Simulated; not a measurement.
# SrS, LDA with spin-orbit coupling: a self-consistent calculation at fixed positions

Program: an electronic-structure code (development build), plane waves with its own PAW datasets. The cell is a known structure type with other elements put in, at an estimated volume, with no exact symmetry. It was generated, and needn't be a real material.

## Input

Lengths are in Å, energies in eV and positions fractional. Keys for the starting density, mixing and convergence are left out.

```yaml
crystal:
  lattice:
    - [-0.0509704, 3.01748102, 3.0891326]
    - [3.05686213, 0.00220921, 3.035953]
    - [3.05830213, 2.96574142, 0.00077021]
  atoms:
    - { symbol: Sr, position: [0.962176, 0.024972, 0.02379] }
    - { symbol: S, position: [0.48526, 0.50454, 0.523132] }
kpoints:
  mp_grid: { grid: [5, 5, 5], shift: [0.0, 0.5, 0.0] }
magnetization:
  noncollinear: true
  spin_orbit: true
scf:
  occupations: { method: fermi_dirac, width: 0.0244 }
hamiltonian:
  pseudopotentials: { kind: paw_fr }
  xc: lda
basis:
  ecutwfc: 420
```

## Result

- Free energy: -4318.8460 eV per cell, -2159.4230 eV per atom (its zero depends on the PAW datasets)
- Energy extrapolated to zero smearing: -4318.8460 eV per cell
- Valence electrons: 16
- k-points at the start of the run: 63
- Spin: spinor wavefunctions, with every site's spin moment under 0.01 μB

Electrons near each atom are the smooth valence density's integral over a sphere (radii in Å: Sr 1.40, S 1.32). The spheres may overlap, only waves up to 11 Å⁻¹ are summed, and the values aren't ionic charges.

| Atom | Electrons |
|---|---|
| Sr 1 | 8.02 |
| S 2 | 5.30 |

Long-wave Fourier components of the smooth valence density, as the integral over the cell of the density times exp(-iG·r), in electrons:

| h k l | d, Å | Re | Im |
|---|---|---|---|
| 1 0 0 | 3.575 | 1.92 | 0.99 |
| 1 1 1 | 3.497 | 2.06 | -0.10 |
| 0 0 1 | 3.494 | 2.03 | -0.32 |
| 0 1 0 | 3.494 | 1.99 | -0.76 |
| 0 1 1 | 3.082 | 7.35 | -1.93 |
| 1 1 0 | 3.062 | 7.52 | 0.56 |
| 1 0 1 | 2.990 | 7.26 | 0.26 |
| 1 0 -1 | 2.191 | 3.74 | 1.34 |
| 1 -1 0 | 2.164 | 3.62 | 1.19 |
| 2 1 1 | 2.158 | 3.78 | 0.47 |
| 1 2 1 | 2.154 | 3.74 | -0.73 |
| 1 1 2 | 2.129 | 3.59 | -0.81 |
| 0 1 -1 | 2.120 | 3.63 | 0.10 |
| 1 -1 -1 | 1.873 | 1.19 | 0.89 |

This state isn't known to be the ground state.
